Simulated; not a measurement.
# MoO3Sr, PBE +U: a self-consistent calculation at fixed positions

Program: an electronic-structure code (development build), plane waves with its own PAW datasets. The cell is a known structure type with other elements put in, at an estimated volume. It was generated, and needn't be a real material.

## Input

Lengths are in Å, energies in eV and positions fractional. Keys for the starting density, mixing and convergence are left out.

```yaml
crystal:
  lattice:
    - [3.9995876, 0.0, 0.0]
    - [0.0, 3.9995876, 0.0]
    - [0.0, 0.0, 3.9995876]
  atoms:
    - { symbol: Mo, position: [0.0, 0.0, 0.0], spin: 1.87 }
    - { symbol: O, position: [0.5, 0.0, 0.0], spin: 1.87 }
    - { symbol: O, position: [0.0, 0.5, 0.0], spin: 1.87 }
    - { symbol: O, position: [0.0, 0.0, 0.5], spin: 1.87 }
    - { symbol: Sr, position: [0.5, 0.5, 0.5], spin: 1.87 }
kpoints:
  mp_grid: { grid: [5, 5, 5], shift: [0.5, 0.5, 0.5] }
magnetization:
  spin_polarized: true
scf:
  occupations: { method: fermi_dirac }
  lower_state_search: "off"
hamiltonian:
  pseudopotentials: { kind: paw }
  xc: pbe
  hubbard:
    projectors: all-electron-ortho-atomic
    sites: [{ species: Mo, l: d, u_eff: 2.5 }]
basis:
  ecutwfc: 420
```

## Result

- Free energy: -10204.2194 eV per cell, -2040.8439 eV per atom (its zero depends on the PAW datasets)
- Valence electrons: 42
- Spin: collinear
- Total spin moment of the cell: about 2.0 μB

Electrons near each atom are the smooth valence density's integral over a sphere (radii in Å: Mo 1.40, O 0.95, Sr 1.40). The spheres may overlap, only waves up to 11 Å⁻¹ are summed, and the values aren't ionic charges. The spin moments are the program's own, from other spheres that don't overlap.

| Atom | Electrons | Spin moment, μB |
|---|---|---|
| Mo 1 | 13.28 | 1.09 |
| O 2 | 5.76 | 0.03 |
| O 3 | 5.76 | 0.03 |
| O 4 | 5.76 | 0.03 |
| Sr 5 | 8.02 | 0.01 |

Eigenvalues of the Hubbard occupation matrices (spin up; spin down):

- Mo 1 4d: 0.35 0.35 0.80 0.80 0.80; 0.21 0.21 0.21 0.32 0.32

Long-wave Fourier components of the smooth valence density, as its integral over the cell times exp(-iG·r), in electrons:

| h k l | d, Å | Re | Im |
|---|---|---|---|
| 0 0 1 | 4.000 | 8.64 | 0.00 |
| 0 1 0 | 4.000 | 8.64 | 0.00 |
| 1 0 0 | 4.000 | 8.64 | 0.00 |
| 0 1 1 | 2.828 | 7.09 | 0.00 |
| 0 1 -1 | 2.828 | 7.09 | 0.00 |
| 1 0 1 | 2.828 | 7.09 | 0.00 |
| 1 0 -1 | 2.828 | 7.09 | 0.00 |
| 1 1 0 | 2.828 | 7.09 | 0.00 |
| 1 -1 0 | 2.828 | 7.09 | 0.00 |
| 1 1 1 | 2.309 | -8.48 | 0.00 |
| 1 1 -1 | 2.309 | -8.48 | 0.00 |
| 1 -1 1 | 2.309 | -8.48 | 0.00 |
| 1 -1 -1 | 2.309 | -8.48 | 0.00 |
| 0 0 2 | 2.000 | 15.7 | 0.00 |

This state isn't known to be the ground state.
